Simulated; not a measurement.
# Ca4P2I2, PBE: a self-consistent calculation at fixed positions

Program: an electronic-structure code (development build), plane waves with its own PAW datasets. The cell is a crystal's, with a point defect. It was generated, and needn't be a real material. It carries a charge of +2 e.

## Input

Lengths are in Å, energies in eV and positions fractional. Keys for the starting density, mixing and convergence are left out.

```yaml
crystal:
  lattice:
    - [6.452843, 3.740529, -0.315239]
    - [-2.182328, 3.794882, -0.021419]
    - [-2.41876, 1.086011, 7.790722]
  atoms:
    - { symbol: Ca, position: [0.116241, 0.598776, 0.675453] }
    - { symbol: Ca, position: [0.612416, 0.104192, 0.672503] }
    - { symbol: P, position: [0.382594, 0.849283, 0.307978] }
    - { symbol: Ca, position: [0.872607, 0.342822, 0.321666] }
    - { symbol: I, position: [0.958204, 0.964415, 0.054616] }
    - { symbol: I, position: [0.479449, 0.4792, 0.993634] }
    - { symbol: P, position: [0.225681, 0.25442, 0.490521] }
    - { symbol: Ca, position: [0.744637, 0.720415, 0.503356] }
kpoints:
  mp_grid: { grid: [3, 4, 3], shift: [0.5, 0.5, 0.0] }
magnetization:
  spin_polarized: false
scf:
  occupations: { method: fermi_dirac }
  lower_state_search: "off"
hamiltonian:
  pseudopotentials: { kind: paw }
  xc: pbe
total_charge: 2
basis:
  ecutwfc: 420
```

## Result

- Free energy: -23817.0085 eV per cell, -2977.1261 eV per atom (its zero depends on the PAW datasets)
- Energy extrapolated to zero smearing: -23816.9154 eV per cell
- Valence electrons: 82
- k-points at the start of the run: 18
- Spin: not polarised

Electrons near each atom are the smooth valence density's integral over a sphere (radii in Å: Ca 1.40, P 1.39, I 1.40). The spheres may overlap, only waves up to 11 Å⁻¹ are summed, and the values aren't ionic charges.

| Atom | Electrons |
|---|---|
| Ca 1 | 8.38 |
| Ca 2 | 8.36 |
| P 3 | 3.76 |
| Ca 4 | 8.47 |
| I 5 | 14.97 |
| I 6 | 14.94 |
| P 7 | 4.19 |
| Ca 8 | 8.63 |

Long-wave Fourier components of the smooth valence density, as the integral over the cell of the density times exp(-iG·r), in electrons:

| h k l | d, Å | Re | Im |
|---|---|---|---|
| 0 0 1 | 7.729 | 3.67 | -1.04 |
| 1 0 0 | 7.253 | 2.77 | 9.64 |
| 1 0 -1 | 6.052 | -6.90 | 3.76 |
| 1 0 1 | 4.757 | 1.20 | -11.7 |
| 0 1 0 | 4.222 | -3.81 | 1.10 |
| 0 1 1 | 4.201 | -0.69 | -3.71 |
| 0 0 2 | 3.864 | 17.7 | -10.8 |
| 1 0 -2 | 3.805 | -4.36 | 9.51 |
| 1 1 0 | 3.758 | 12.1 | 10.7 |
| 1 -1 -1 | 3.739 | 23.0 | 6.55 |
| 2 0 -1 | 3.630 | 7.79 | 13.5 |
| 2 0 0 | 3.627 | 14.5 | 3.80 |
| 1 -1 0 | 3.549 | 10.5 | 2.86 |
| 1 1 1 | 3.540 | 12.8 | 0.87 |

This state isn't known to be the ground state.
